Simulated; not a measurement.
# Bi2In2Te2S3, PBE: a self-consistent calculation at fixed positions

Program: an electronic-structure code (development build), plane waves with its own PAW datasets. The cell is a known structure type with other elements put in, at an estimated volume. It was generated, and needn't be a real material.

## Input

Lengths are in Å, energies in eV and positions fractional. Keys for the starting density, mixing and convergence are left out.

```yaml
crystal:
  lattice:
    - [2.090207, 3.620342, 0.0]
    - [-2.090207, 3.620342, 0.0]
    - [0.0, 0.0, 16.634844]
  atoms:
    - { symbol: Bi, position: [0.0, 0.0, 0.19477] }
    - { symbol: Bi, position: [0.0, 0.0, 0.80523] }
    - { symbol: In, position: [0.33333, 0.33334, 0.60123] }
    - { symbol: In, position: [0.66667, 0.66666, 0.39877] }
    - { symbol: Te, position: [0.33333, 0.33334, 0.9106] }
    - { symbol: Te, position: [0.66667, 0.66666, 0.0894] }
    - { symbol: S, position: [0.33333, 0.33334, 0.29817] }
    - { symbol: S, position: [0.66667, 0.66666, 0.70183] }
    - { symbol: S, position: [0.0, 0.0, 0.5] }
kpoints:
  mp_grid: { grid: [5, 5, 1], shift: [0.0, 0.0, 0.0] }
magnetization:
  spin_polarized: false
scf:
  occupations: { method: fermi_dirac, width: 0.0614 }
  lower_state_search: "off"
hamiltonian:
  pseudopotentials: { kind: paw }
  xc: pbe
basis:
  ecutwfc: 420
```

## Result

- Free energy: -52657.6543 eV per cell, -5850.8505 eV per atom (its zero depends on the PAW datasets)
- Energy extrapolated to zero smearing: -52657.6478 eV per cell
- Valence electrons: 106
- k-points at the start of the run: 5
- Spin: not polarised

Electrons near each atom are the smooth valence density's integral over a sphere (radii in Å: Bi 1.40, In 1.40, Te 1.40, S 1.32). The spheres may overlap, only waves up to 11 Å⁻¹ are summed, and the values aren't ionic charges.

| Atom | Electrons |
|---|---|
| Bi 1 | 12.71 |
| Bi 2 | 12.71 |
| In 3 | 11.23 |
| In 4 | 11.23 |
| Te 5 | 14.09 |
| Te 6 | 14.09 |
| S 7 | 5.21 |
| S 8 | 5.21 |
| S 9 | 5.15 |

Long-wave Fourier components of the smooth valence density, as its integral over the cell times exp(-iG·r), in electrons:

| h k l | d, Å | Re | Im |
|---|---|---|---|
| 0 0 1 | 16.635 | 6.68 | 0.00 |
| 0 0 2 | 8.317 | -4.51 | 0.00 |
| 0 0 3 | 5.545 | -13.9 | 0.00 |
| 0 0 4 | 4.159 | -19.9 | 0.00 |
| 1 1 0 | 3.620 | -0.85 | 0.00 |
| 0 1 0 | 3.620 | -0.85 | 0.00 |
| 1 0 0 | 3.620 | -0.85 | 0.00 |
| 1 1 1 | 3.538 | -11.4 | 0.00 |
| 1 1 -1 | 3.538 | 14.8 | 0.00 |
| 0 1 1 | 3.538 | 14.8 | 0.00 |
| 0 1 -1 | 3.538 | -11.4 | 0.00 |
| 1 0 1 | 3.538 | 14.8 | 0.00 |
| 1 0 -1 | 3.538 | -11.4 | 0.00 |
| 0 0 5 | 3.327 | 4.88 | 0.00 |

This state isn't known to be the ground state.
